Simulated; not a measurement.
# Ho2Ag4, r2SCAN +U: a self-consistent calculation at fixed positions

Program: an electronic-structure code (development build), plane waves with its own PAW datasets. The cell is a known structure type with other elements put in, at an estimated volume. It was generated, and needn't be a real material.

## Input

Lengths are in Å, energies in eV and positions fractional. Keys for the starting density, mixing and convergence are left out.

```yaml
crystal:
  lattice:
    - [0.0, 4.0985667, 4.0985667]
    - [4.0985667, 0.0, 4.0985667]
    - [4.0985667, 4.0985667, 0.0]
  atoms:
    - { symbol: Ho, position: [0.0, 0.0, 0.0], spin: 4.0 }
    - { symbol: Ho, position: [0.25, 0.25, 0.25], spin: 4.0 }
    - { symbol: Ag, position: [0.625, 0.625, 0.625] }
    - { symbol: Ag, position: [0.125, 0.625, 0.625] }
    - { symbol: Ag, position: [0.625, 0.625, 0.125] }
    - { symbol: Ag, position: [0.625, 0.125, 0.625] }
kpoints:
  mp_grid: { grid: [4, 4, 4], shift: [0.0, 0.0, 0.0] }
magnetization:
  spin_polarized: true
scf:
  occupations: { method: fermi_dirac, width: 0.0414 }
hamiltonian:
  pseudopotentials: { kind: paw }
  xc: r2scan
  hubbard:
    projectors: all-electron-ortho-atomic
    sites: [{ species: Ho, l: f, u: 3.0, j: 0.97 }]
basis:
  ecutwfc: 500
```

## Result

- Free energy: -53082.9295 eV per cell, -8847.1549 eV per atom (its zero depends on the PAW datasets)
- Energy extrapolated to zero smearing: -53082.9182 eV per cell
- Valence electrons: 118
- k-points at the start of the run: 36 (the crystal's symmetry wasn't imposed)
- Spin: collinear
- Total spin moment of the cell: about 8.6 μB

Electrons near each atom are the smooth valence density's integral over a sphere (radii in Å: Ho 1.40, Ag 1.40). The spheres may overlap, only waves up to 11 Å⁻¹ are summed, and the values aren't ionic charges. The spin moments are the program's own, from other spheres that don't overlap.

| Atom | Electrons | Spin moment, μB |
|---|---|---|
| Ho 1 | 18.58 | 4.14 |
| Ho 2 | 18.58 | 4.14 |
| Ag 3 | 18.09 | 0.00 |
| Ag 4 | 18.09 | 0.00 |
| Ag 5 | 18.09 | 0.00 |
| Ag 6 | 18.09 | 0.00 |

Long-wave Fourier components of the smooth valence density, as its integral over the cell times exp(-iG·r), in electrons:

| h k l | d, Å | Re | Im |
|---|---|---|---|
| 0 0 1 | 4.733 | -5.73 | 5.74 |
| 0 1 0 | 4.733 | -5.74 | 5.74 |
| 1 0 0 | 4.733 | -5.74 | 5.74 |
| 1 1 1 | 4.733 | -5.74 | -5.73 |
| 0 1 -1 | 2.898 | 25.9 | 0.00 |
| 1 0 -1 | 2.898 | 25.9 | 0.00 |
| 1 1 2 | 2.898 | 25.9 | 0.00 |
| 1 2 1 | 2.898 | 25.9 | 0.00 |
| 1 -1 0 | 2.898 | 25.9 | 0.00 |
| 2 1 1 | 2.898 | 25.9 | 0.00 |
| 0 1 2 | 2.471 | 26.6 | 26.6 |
| 0 2 1 | 2.471 | 26.6 | 26.6 |
| 1 0 2 | 2.471 | 26.6 | 26.6 |
| 1 2 2 | 2.471 | 26.6 | -26.6 |

This state isn't known to be the ground state. An open f shell has many self-consistent states, and a run often ends in a higher one.
